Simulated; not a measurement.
# O8B4Br2La2, a composed functional: a self-consistent calculation at fixed positions

Program: an electronic-structure code (development build), plane waves with its own PAW datasets. The cell is a known structure type with other elements put in, then strained and with its atoms displaced. It was generated, and needn't be a real material.

## Input

Lengths are in Å, energies in eV and positions fractional. Keys for the starting density, mixing and convergence are left out.

```yaml
crystal:
  lattice:
    - [4.250615, 0.000798, 0.073804]
    - [2.042791, 6.434894, -0.162916]
    - [0.250923, 0.919995, 8.597194]
  atoms:
    - { symbol: O, position: [0.520812, 0.62582, 0.18024] }
    - { symbol: O, position: [0.469607, 0.384042, 0.820629] }
    - { symbol: B, position: [0.426299, 0.438536, 0.187969] }
    - { symbol: B, position: [0.560242, 0.565432, 0.811397] }
    - { symbol: O, position: [0.633321, 0.234332, 0.206927] }
    - { symbol: O, position: [0.364853, 0.766178, 0.791395] }
    - { symbol: B, position: [0.840522, 0.643874, 0.140333] }
    - { symbol: B, position: [0.170743, 0.348643, 0.854697] }
    - { symbol: O, position: [0.092273, 0.461092, 0.179189] }
    - { symbol: O, position: [0.897189, 0.538052, 0.822386] }
    - { symbol: O, position: [0.824398, 0.850124, 0.079919] }
    - { symbol: O, position: [0.168207, 0.150467, 0.919091] }
    - { symbol: Br, position: [0.861601, 0.790172, 0.462803] }
    - { symbol: Br, position: [0.146097, 0.209435, 0.53993] }
    - { symbol: La, position: [0.221008, 0.02026, 0.216017] }
    - { symbol: La, position: [0.794583, 0.958298, 0.783693] }
kpoints:
  mp_grid: { grid: [5, 3, 2], shift: [0.0, 0.0, 0.5] }
magnetization:
  spin_polarized: false
scf:
  occupations: { method: fermi_dirac, width: 0.0198 }
  lower_state_search: "off"
hamiltonian:
  pseudopotentials: { kind: paw }
  xc: { exchange: r2scan, correlation: pbe }
basis:
  ecutwfc: 500
```

## Result

- Free energy: -23312.9324 eV per cell, -1457.0583 eV per atom (its zero depends on the PAW datasets)
- Energy extrapolated to zero smearing: -23312.9324 eV per cell
- Valence electrons: 96
- k-points at the start of the run: 15
- Spin: not polarised

Electrons near each atom are the smooth valence density's integral over a sphere (radii in Å: O 0.95, B 1.15, Br 1.40, La 1.40). The spheres may overlap, only waves up to 11 Å⁻¹ are summed, and the values aren't ionic charges.

| Atom | Electrons |
|---|---|
| O 1 | 6.03 |
| O 2 | 6.09 |
| B 3 | 4.92 |
| B 4 | 5.23 |
| O 5 | 5.87 |
| O 6 | 5.93 |
| B 7 | 4.80 |
| B 8 | 4.81 |
| O 9 | 6.07 |
| O 10 | 6.03 |
| O 11 | 5.85 |
| O 12 | 5.85 |
| Br 13 | 6.17 |
| Br 14 | 6.16 |
| La 15 | 7.99 |
| La 16 | 8.02 |

Long-wave Fourier components of the smooth valence density, as its integral over the cell times exp(-iG·r), in electrons:

| h k l | d, Å | Re | Im |
|---|---|---|---|
| 0 0 1 | 8.616 | 20.1 | 0.18 |
| 0 1 0 | 6.419 | 0.85 | 1.26 |
| 0 1 1 | 5.345 | -5.67 | -0.04 |
| 0 1 -1 | 4.970 | -3.27 | 0.49 |
| 0 0 2 | 4.308 | -23.1 | -0.14 |
| 1 0 0 | 4.052 | 3.09 | -0.38 |
| 1 1 0 | 4.011 | -6.58 | -0.20 |
| 1 1 1 | 3.736 | 0.66 | -0.24 |
| 0 1 2 | 3.709 | 9.98 | -1.00 |
| 1 0 1 | 3.697 | -2.41 | 0.60 |
| 1 0 -1 | 3.637 | -2.96 | -0.24 |
| 1 1 -1 | 3.545 | -0.89 | -0.28 |
| 0 1 -2 | 3.458 | 5.25 | -0.38 |
| 0 2 0 | 3.209 | -0.23 | 1.07 |

This state isn't known to be the ground state.
